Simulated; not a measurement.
# AuPbTb, r2SCAN: a self-consistent calculation at fixed positions

Program: an electronic-structure code (development build), plane waves with its own PAW datasets. The cell is strained, with displaced atoms. It was generated, and needn't be a real material.

## Input

Lengths are in Å, energies in eV and positions fractional. Keys for the starting density, mixing and convergence are left out.

```yaml
crystal:
  lattice:
    - [-0.052046, 3.413863, 3.535885]
    - [3.343447, 0.026773, 3.457065]
    - [3.405056, 3.396652, -0.034835]
  atoms:
    - { symbol: Au, position: [0.208332, 0.258958, 0.252074] }
    - { symbol: Pb, position: [0.012633, 0.020542, 0.988242] }
    - { symbol: Tb, position: [0.520845, 0.523398, 0.448755] }
kpoints:
  mp_grid: { grid: [5, 5, 5], shift: [0.5, 0.0, 0.5] }
magnetization:
  spin_polarized: false
scf:
  occupations: { method: gaussian, width: 0.038 }
  lower_state_search: standard
hamiltonian:
  pseudopotentials: { kind: paw }
  xc: r2scan
basis:
  ecutwfc: 500
```

## Result

- Free energy: -35037.6786 eV per cell, -11679.2262 eV per atom (its zero depends on the PAW datasets)
- Energy extrapolated to zero smearing: -35037.6763 eV per cell
- Valence electrons: 52
- k-points at the start of the run: 63
- Spin: not polarised

Electrons near each atom are the smooth valence density's integral over a sphere (radii in Å: Au 1.40, Pb 1.40, Tb 1.40). The spheres may overlap, only waves up to 11 Å⁻¹ are summed, and the values aren't ionic charges.

| Atom | Electrons |
|---|---|
| Au 1 | 18.02 |
| Pb 2 | 12.15 |
| Tb 3 | 16.78 |

Long-wave Fourier components of the smooth valence density, as its integral over the cell times exp(-iG·r), in electrons:

| h k l | d, Å | Re | Im |
|---|---|---|---|
| 1 0 0 | 4.021 | -0.41 | -12.9 |
| 0 0 1 | 3.995 | -3.77 | -18.1 |
| 1 1 1 | 3.942 | -7.03 | 12.1 |
| 0 1 0 | 3.902 | -4.95 | -13.4 |
| 1 1 0 | 3.512 | 7.94 | -8.05 |
| 0 1 1 | 3.399 | 7.92 | 2.63 |
| 1 0 1 | 3.392 | 8.25 | -0.82 |
| 1 0 -1 | 2.484 | 24.0 | -2.59 |
| 2 1 1 | 2.455 | 23.9 | 2.10 |
| 0 1 -1 | 2.424 | 23.5 | -5.91 |
| 1 1 2 | 2.405 | 23.7 | 4.73 |
| 1 2 1 | 2.403 | 24.1 | -1.19 |
| 1 -1 0 | 2.397 | 23.8 | 3.30 |
| 2 1 0 | 2.131 | -6.70 | 8.86 |

This state isn't known to be the ground state.
